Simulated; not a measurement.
# Cd2Au4S4Se, PBE: a self-consistent calculation at fixed positions

Program: an electronic-structure code (development build), plane waves with its own PAW datasets. The cell is a crystal's, with a point defect. It was generated, and needn't be a real material.

## Input

Lengths are in Å, energies in eV and positions fractional. Keys for the starting density, mixing and convergence are left out.

```yaml
crystal:
  lattice:
    - [-0.011111, 6.218002, 0.018506]
    - [6.282144, -0.011111, 0.024603]
    - [3.110899, 3.084928, -6.253886]
  atoms:
    - { symbol: Cd, position: [0.3766, 0.641149, 0.749772] }
    - { symbol: Cd, position: [0.638616, 0.382309, 0.22415] }
    - { symbol: Au, position: [0.987567, 0.503002, 0.487501] }
    - { symbol: Au, position: [0.51308, 2.0e-05, 0.994382] }
    - { symbol: Au, position: [0.985084, 0.992067, 0.513171] }
    - { symbol: Au, position: [0.046581, 0.014075, 0.958614] }
    - { symbol: S, position: [0.127879, 0.389854, 0.254068] }
    - { symbol: S, position: [0.372756, 0.129501, 0.758645] }
    - { symbol: S, position: [0.829478, 0.623936, 0.776576] }
    - { symbol: S, position: [0.623654, 0.905725, 0.243129] }
    - { symbol: Se, position: [0.67719, 0.985362, 0.45818] }
kpoints:
  mp_grid: { grid: [3, 3, 3], shift: [0.5, 0.0, 0.0] }
magnetization:
  spin_polarized: false
scf:
  occupations: { method: fermi_dirac }
  lower_state_search: "off"
hamiltonian:
  pseudopotentials: { kind: paw }
  xc: pbe
basis:
  ecutwfc: 420
```

## Result

- Free energy: -78176.9388 eV per cell, -7106.9944 eV per atom (its zero depends on the PAW datasets)
- Energy extrapolated to zero smearing: -78176.9012 eV per cell
- Valence electrons: 156
- k-points at the start of the run: 14
- Spin: not polarised

Electrons near each atom are the smooth valence density's integral over a sphere (radii in Å: Cd 1.40, Au 1.40, S 1.32, Se 1.40). The spheres may overlap, only waves up to 11 Å⁻¹ are summed, and the values aren't ionic charges.

| Atom | Electrons |
|---|---|
| Cd 1 | 18.63 |
| Cd 2 | 18.62 |
| Au 3 | 18.10 |
| Au 4 | 18.18 |
| Au 5 | 18.33 |
| Au 6 | 18.34 |
| S 7 | 5.72 |
| S 8 | 6.42 |
| S 9 | 5.44 |
| S 10 | 5.93 |
| Se 11 | 15.98 |

Long-wave Fourier components of the smooth valence density, as its integral over the cell times exp(-iG·r), in electrons:

| h k l | d, Å | Re | Im |
|---|---|---|---|
| 0 0 1 | 6.275 | -10.3 | 1.46 |
| 0 1 0 | 5.635 | 22.7 | 2.21 |
| 0 1 1 | 5.600 | -8.26 | 0.02 |
| 1 0 0 | 5.585 | 0.82 | 13.8 |
| 1 0 1 | 5.559 | -0.42 | -12.5 |
| 1 -1 0 | 4.427 | -6.90 | 9.55 |
| 1 1 1 | 4.411 | 13.0 | -9.11 |
| 1 1 0 | 3.626 | 9.01 | 3.83 |
| 1 -1 1 | 3.620 | -9.47 | -7.36 |
| 1 -1 -1 | 3.615 | 16.5 | -22.3 |
| 1 1 2 | 3.592 | -26.6 | 1.92 |
| 0 1 -1 | 3.495 | 33.4 | -8.47 |
| 1 0 -1 | 3.481 | -47.8 | -15.1 |
| 0 1 2 | 3.470 | 50.4 | 10.9 |

This state isn't known to be the ground state.
